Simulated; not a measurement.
# PLiS4Zn, a composed functional: a self-consistent calculation at fixed positions

Program: an electronic-structure code (development build), plane waves with its own PAW datasets. The cell is strained, with displaced atoms. It was generated, and needn't be a real material.

## Input

Lengths are in Å, energies in eV and positions fractional. Keys for the starting density, mixing and convergence are left out.

```yaml
crystal:
  lattice:
    - [0.094101, 5.688327, 0.199193]
    - [5.751805, 0.094101, 0.062792]
    - [2.874179, 2.736491, -4.303379]
  atoms:
    - { symbol: P, position: [0.766691, 0.266921, 0.50906] }
    - { symbol: Li, position: [0.465818, 0.470851, 0.095092] }
    - { symbol: S, position: [0.426186, 0.886743, 0.708105] }
    - { symbol: S, position: [0.053978, 0.111913, 0.316249] }
    - { symbol: S, position: [0.873162, 0.327113, 0.696962] }
    - { symbol: S, position: [0.659007, 0.621422, 0.231298] }
    - { symbol: Zn, position: [0.011439, 0.030151, 0.009739] }
kpoints:
  mp_grid: { grid: [2, 2, 3], shift: [0, 0, 0] }
magnetization:
  spin_polarized: false
scf:
  occupations: { method: fermi_dirac }
hamiltonian:
  pseudopotentials: { kind: paw }
  xc: { preset: r2scan0, exx: 0.068 }
basis:
  ecutwfc: 500
```

## Result

The hybrid ran on the mesh above. Its free energy and density were then corrected to a 4×4×4 mesh, by adding the change that an r2SCAN run showed between the two meshes.

- Free energy: -7913.6103 eV per cell, -1130.5158 eV per atom (its zero depends on the PAW datasets)
- Valence electrons: 44
- k-points at the start of the run: 8
- Spin: not polarised

Electrons near each atom are the smooth valence density's integral over a sphere (radii in Å: P 1.39, Li 1.40, S 1.32, Zn 1.40). The spheres may overlap, only waves up to 11 Å⁻¹ are summed, and the values aren't ionic charges.

| Atom | Electrons |
|---|---|
| P 1 | 6.07 |
| Li 2 | 3.09 |
| S 3 | 5.21 |
| S 4 | 5.65 |
| S 5 | 6.10 |
| S 6 | 5.43 |
| Zn 7 | 11.40 |

Long-wave Fourier components of the smooth valence density, as the integral over the cell of the density times exp(-iG·r), in electrons:

| h k l | d, Å | Re | Im |
|---|---|---|---|
| 1 0 0 | 4.936 | 9.08 | 5.42 |
| 0 1 0 | 4.866 | 8.85 | -6.19 |
| 0 1 1 | 4.777 | 7.47 | 5.00 |
| 1 0 1 | 4.634 | 6.72 | -5.31 |
| 0 0 1 | 4.426 | 5.08 | -1.68 |
| 1 1 1 | 4.105 | 7.81 | -1.08 |
| 1 -1 0 | 3.976 | 8.97 | 3.62 |
| 1 1 0 | 3.111 | 12.4 | -12.4 |
| 1 -1 -1 | 3.010 | 13.3 | 11.5 |
| 1 1 2 | 2.917 | 8.56 | 3.69 |
| 1 -1 1 | 2.908 | 11.2 | -10.6 |
| 0 2 1 | 2.874 | 2.01 | -6.42 |
| 2 0 1 | 2.838 | 2.33 | -2.84 |
| 1 0 -1 | 2.695 | 5.21 | -1.33 |

This state isn't known to be the ground state.
